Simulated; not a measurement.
# Nd4Pb2Zn10, a composed functional: a self-consistent calculation at fixed positions

Program: an electronic-structure code (development build), plane waves with its own PAW datasets. The cell is a slab in vacuum. It was generated, and needn't be a real material.

## Input

Lengths are in Å, energies in eV and positions fractional. Keys for the starting density, mixing and convergence are left out.

```yaml
crystal:
  lattice:
    - [8.483639, 0.0, 0.0]
    - [-0.3813, 9.198123, 0.0]
    - [0.0, 0.0, 20.49971304]
  atoms:
    - { symbol: Nd, position: [0.508322, 0.768581, 0.54606005] }
    - { symbol: Nd, position: [0.593454, 0.259543, 0.41975712] }
    - { symbol: Nd, position: [0.133795, 0.018816, 0.58445291] }
    - { symbol: Nd, position: [0.130309, 0.52682, 0.58536005] }
    - { symbol: Pb, position: [0.159535, 0.744013, 0.47026178] }
    - { symbol: Pb, position: [0.938143, 0.252625, 0.50407135] }
    - { symbol: Zn, position: [0.640336, 0.893901, 0.42304736] }
    - { symbol: Zn, position: [0.485526, 0.411921, 0.54563548] }
    - { symbol: Zn, position: [0.466685, 0.126351, 0.55083592] }
    - { symbol: Zn, position: [0.645504, 0.604403, 0.41463995] }
    - { symbol: Zn, position: [0.34917, 0.988217, 0.45431173] }
    - { symbol: Zn, position: [0.752608, 0.475435, 0.51941169] }
    - { symbol: Zn, position: [0.776868, 0.030169, 0.52080883] }
    - { symbol: Zn, position: [0.355232, 0.512272, 0.45253909] }
    - { symbol: Zn, position: [0.850818, 0.773961, 0.50255078] }
    - { symbol: Zn, position: [0.260793, 0.257833, 0.46554763] }
kpoints:
  mp_grid: { grid: [2, 2, 1], shift: [0.0, 0.5, 0.0] }
magnetization:
  spin_polarized: false
scf:
  occupations: { method: fermi_dirac }
  lower_state_search: "off"
hamiltonian:
  pseudopotentials: { kind: paw }
  xc: { exchange: { b88: 0.18, rpw86: 0.82 }, correlation: lda }
efield:
  axis: 3
  dipole_correction: true
basis:
  ecutwfc: 420
```

## Result

- Free energy: -87747.7058 eV per cell, -5484.2316 eV per atom (its zero depends on the PAW datasets)
- Energy extrapolated to zero smearing: -87746.7101 eV per cell
- Valence electrons: 204
- k-points at the start of the run: 2
- Spin: not polarised

Electrons near each atom are the smooth valence density's integral over a sphere (radii in Å: Nd 1.40, Pb 1.40, Zn 1.40). The spheres may overlap, only waves up to 11 Å⁻¹ are summed, and the values aren't ionic charges.

| Atom | Electrons |
|---|---|
| Nd 1 | 11.54 |
| Nd 2 | 11.56 |
| Nd 3 | 11.52 |
| Nd 4 | 11.52 |
| Pb 5 | 12.20 |
| Pb 6 | 12.28 |
| Zn 7 | 11.19 |
| Zn 8 | 11.34 |
| Zn 9 | 11.26 |
| Zn 10 | 11.12 |
| Zn 11 | 11.28 |
| Zn 12 | 11.29 |
| Zn 13 | 11.39 |
| Zn 14 | 11.34 |
| Zn 15 | 11.24 |
| Zn 16 | 11.27 |

Long-wave Fourier components of the smooth valence density, as its integral over the cell times exp(-iG·r), in electrons:

| h k l | d, Å | Re | Im |
|---|---|---|---|
| 0 0 1 | 20.500 | -189 | -1.79 |
| 0 0 2 | 10.250 | 151 | 3.44 |
| 0 1 0 | 9.198 | -0.63 | -1.80 |
| 1 0 0 | 8.476 | -29.5 | -0.15 |
| 0 1 1 | 8.392 | 2.80 | 3.47 |
| 0 1 -1 | 8.392 | -2.25 | 0.62 |
| 1 0 1 | 7.833 | 35.4 | 12.6 |
| 1 0 -1 | 7.833 | 17.6 | -13.7 |
| 0 1 2 | 6.846 | -4.26 | -4.89 |
| 0 1 -2 | 6.846 | 5.42 | -0.40 |
| 0 0 3 | 6.833 | -99.5 | -4.36 |
| 1 0 2 | 6.532 | -30.3 | -18.5 |
| 1 0 -2 | 6.532 | -5.94 | 23.3 |
| 1 -1 0 | 6.366 | 9.76 | -4.55 |

This state isn't known to be the ground state.
